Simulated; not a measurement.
# HBr, Hartree-Fock: a self-consistent calculation at fixed positions

Program: an electronic-structure code (development build), plane waves with its own PAW datasets. The cell matches entry 1010385 of the Crystallography Open Database, at 1.008 times its volume per atom.

## Input

Lengths are in Å, energies in eV and positions fractional. Keys for the starting density, mixing and convergence are left out.

```yaml
crystal:
  lattice:
    - [0.0, 2.887889, 2.887889]
    - [2.887889, 0.0, 2.887889]
    - [2.887889, 2.887889, 0.0]
  atoms:
    - { symbol: H, position: [0.0, 0.0, 0.0] }
    - { symbol: Br, position: [0.5, 0.5, 0.5] }
kpoints:
  mp_grid: { grid: [3, 3, 3], shift: [0, 0, 0] }
magnetization:
  spin_polarized: false
scf:
  occupations: { method: fermi_dirac, width: 0.1397 }
hamiltonian:
  pseudopotentials: { kind: paw }
  xc: hf
basis:
  ecutwfc: 420
```

## Result

The hybrid ran on the mesh above. Its free energy and density were then corrected to a 5×5×5 mesh, by adding the change that a PBE run showed between the two meshes.

- Free energy: -2755.2664 eV per cell, -1377.6332 eV per atom (its zero depends on the PAW datasets)
- Valence electrons: 8
- k-points at the start of the run: 4
- Spin: not polarised

Electrons near each atom are the smooth valence density's integral over a sphere (radii in Å: H 0.66, Br 1.40). The spheres may overlap, only waves up to 11 Å⁻¹ are summed, and the values aren't ionic charges.

| Atom | Electrons |
|---|---|
| H 1 | 0.15 |
| Br 2 | 5.96 |

Long-wave Fourier components of the smooth valence density, as its integral over the cell times exp(-iG·r), in electrons:

| h k l | d, Å | Re | Im |
|---|---|---|---|
| 0 1 0 | 3.335 | -3.13 | 0.00 |
| 1 0 0 | 3.335 | -3.13 | 0.00 |
| 0 0 1 | 3.335 | -3.13 | 0.00 |
| 1 1 1 | 3.335 | -3.13 | 0.00 |
| 0 1 1 | 2.888 | 2.80 | 0.00 |
| 1 0 1 | 2.888 | 2.80 | 0.00 |
| 1 1 0 | 2.888 | 2.80 | 0.00 |
| 0 1 -1 | 2.042 | 0.87 | 0.00 |
| 1 0 -1 | 2.042 | 0.87 | 0.00 |
| 1 1 2 | 2.042 | 0.87 | 0.00 |
| 1 2 1 | 2.042 | 0.87 | 0.00 |
| 1 -1 0 | 2.042 | 0.87 | 0.00 |
| 2 1 1 | 2.042 | 0.87 | 0.00 |
| 0 1 2 | 1.742 | -0.13 | 0.00 |

A later search on this cell and these settings reached a state 13 meV per atom lower, so the state above isn't the ground state.
